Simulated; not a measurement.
# Lu4Se2, a composed functional: a self-consistent calculation at fixed positions

Program: an electronic-structure code (development build), plane waves with its own PAW datasets. The cell is a known structure type with other elements put in, at an estimated volume. It was generated, and needn't be a real material.

## Input

Lengths are in Å, energies in eV and positions fractional. Keys for the starting density, mixing and convergence are left out.

```yaml
crystal:
  lattice:
    - [3.682432, 0.0, 0.0]
    - [0.0, 3.682432, 0.0]
    - [0.0, 0.0, 10.727607]
  atoms:
    - { symbol: Lu, position: [0.25, 0.25, 0.7553] }
    - { symbol: Lu, position: [0.75, 0.75, 0.2447] }
    - { symbol: Se, position: [0.25, 0.25, 0.3665] }
    - { symbol: Se, position: [0.75, 0.75, 0.6335] }
    - { symbol: Lu, position: [0.25, 0.25, 0.0776] }
    - { symbol: Lu, position: [0.75, 0.75, 0.9224] }
kpoints:
  mp_grid: { grid: [5, 5, 2], shift: [0.5, 0.5, 0.0] }
magnetization:
  spin_polarized: false
scf:
  occupations: { method: fermi_dirac }
  lower_state_search: "off"
hamiltonian:
  pseudopotentials: { kind: paw }
  xc: { exchange: rpw86, correlation: pbe }
basis:
  ecutwfc: 420
```

## Result

- Free energy: -70220.2249 eV per cell, -11703.3708 eV per atom (its zero depends on the PAW datasets)
- Energy extrapolated to zero smearing: -70220.1530 eV per cell
- Valence electrons: 132
- k-points at the start of the run: 12
- Spin: not polarised

Electrons near each atom are the smooth valence density's integral over a sphere (radii in Å: Lu 1.40, Se 1.40). The spheres may overlap, only waves up to 11 Å⁻¹ are summed, and the values aren't ionic charges.

| Atom | Electrons |
|---|---|
| Lu 1 | 22.94 |
| Lu 2 | 22.94 |
| Se 3 | 15.08 |
| Se 4 | 15.08 |
| Lu 5 | 23.09 |
| Lu 6 | 23.09 |

Long-wave Fourier components of the smooth valence density, as its integral over the cell times exp(-iG·r), in electrons:

| h k l | d, Å | Re | Im |
|---|---|---|---|
| 0 0 1 | 10.728 | 23.5 | 0.00 |
| 0 0 2 | 5.364 | -21.8 | 0.00 |
| 0 0 3 | 3.576 | 19.8 | 0.00 |
| 0 1 1 | 3.483 | 1.95 | 0.00 |
| 0 1 -1 | 3.483 | -1.95 | 0.00 |
| 1 0 1 | 3.483 | 1.95 | 0.00 |
| 1 0 -1 | 3.483 | -1.95 | 0.00 |
| 0 1 2 | 3.036 | -4.24 | 0.00 |
| 0 1 -2 | 3.036 | 4.24 | 0.00 |
| 1 0 2 | 3.036 | -4.24 | 0.00 |
| 1 0 -2 | 3.036 | 4.24 | 0.00 |
| 1 1 0 | 2.604 | -82.1 | 0.00 |
| 1 -1 0 | 2.604 | 82.1 | 0.00 |
| 0 1 3 | 2.565 | -73.0 | 0.00 |

This state isn't known to be the ground state.
